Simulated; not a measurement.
# LaKFe2O5, a composed functional: a self-consistent calculation at fixed positions

Program: an electronic-structure code (development build), plane waves with its own PAW datasets. The cell is a known structure type with other elements put in, at an estimated volume. It was generated, and needn't be a real material.

## Input

Lengths are in Å, energies in eV and positions fractional. Keys for the starting density, mixing and convergence are left out.

```yaml
crystal:
  lattice:
    - [3.95430588, 0.0, 0.0]
    - [0.0, 3.9429387, 0.0]
    - [0.0, 0.0, 7.61930901]
  atoms:
    - { symbol: La, position: [0.0, 0.0, 0.5] }
    - { symbol: K, position: [0.0, 0.0, 0.0] }
    - { symbol: Fe, position: [0.5, 0.5, 0.25897] }
    - { symbol: Fe, position: [0.5, 0.5, 0.74103] }
    - { symbol: O, position: [0.5, 0.5, 0.0] }
    - { symbol: O, position: [0.5, 0.0, 0.30515] }
    - { symbol: O, position: [0.5, 0.0, 0.69485] }
    - { symbol: O, position: [0.0, 0.5, 0.30424] }
    - { symbol: O, position: [0.0, 0.5, 0.69576] }
kpoints:
  mp_grid: { grid: [5, 5, 3], shift: [0.0, 0.0, 0.5] }
magnetization:
  spin_polarized: false
scf:
  occupations: { method: gaussian, width: 0.1214 }
  lower_state_search: "off"
hamiltonian:
  pseudopotentials: { kind: paw }
  xc:
    exchange: { pbe: { weight: 1.0, kappa: 0.519, mu: 0.1831 } }
    correlation: pbe
basis:
  ecutwfc: 420
```

## Result

- Free energy: -19478.3866 eV per cell, -2164.2652 eV per atom (its zero depends on the PAW datasets)
- Energy extrapolated to zero smearing: -19478.3354 eV per cell
- Valence electrons: 82
- k-points at the start of the run: 18
- Spin: not polarised

Electrons near each atom are the smooth valence density's integral over a sphere (radii in Å: La 1.40, K 1.40, Fe 1.40, O 0.95). The spheres may overlap, only waves up to 11 Å⁻¹ are summed, and the values aren't ionic charges.

| Atom | Electrons |
|---|---|
| La 1 | 8.32 |
| K 2 | 7.86 |
| Fe 3 | 15.97 |
| Fe 4 | 15.97 |
| O 5 | 5.51 |
| O 6 | 5.62 |
| O 7 | 5.62 |
| O 8 | 5.62 |
| O 9 | 5.62 |

Long-wave Fourier components of the smooth valence density, as its integral over the cell times exp(-iG·r), in electrons:

| h k l | d, Å | Re | Im |
|---|---|---|---|
| 0 0 1 | 7.619 | -4.78 | 0.00 |
| 1 0 0 | 3.954 | -18.5 | 0.00 |
| 0 1 0 | 3.943 | -18.5 | 0.00 |
| 0 0 2 | 3.810 | -23.9 | 0.00 |
| 1 0 1 | 3.510 | -2.87 | 0.00 |
| 1 0 -1 | 3.510 | -2.87 | 0.00 |
| 0 1 1 | 3.502 | -2.96 | 0.00 |
| 0 1 -1 | 3.502 | -2.96 | 0.00 |
| 1 1 0 | 2.792 | 17.1 | 0.00 |
| 1 -1 0 | 2.792 | 17.1 | 0.00 |
| 1 0 2 | 2.744 | 25.2 | 0.00 |
| 1 0 -2 | 2.744 | 25.2 | 0.00 |
| 0 1 2 | 2.740 | 25.2 | 0.00 |
| 0 1 -2 | 2.740 | 25.2 | 0.00 |

This state isn't known to be the ground state.
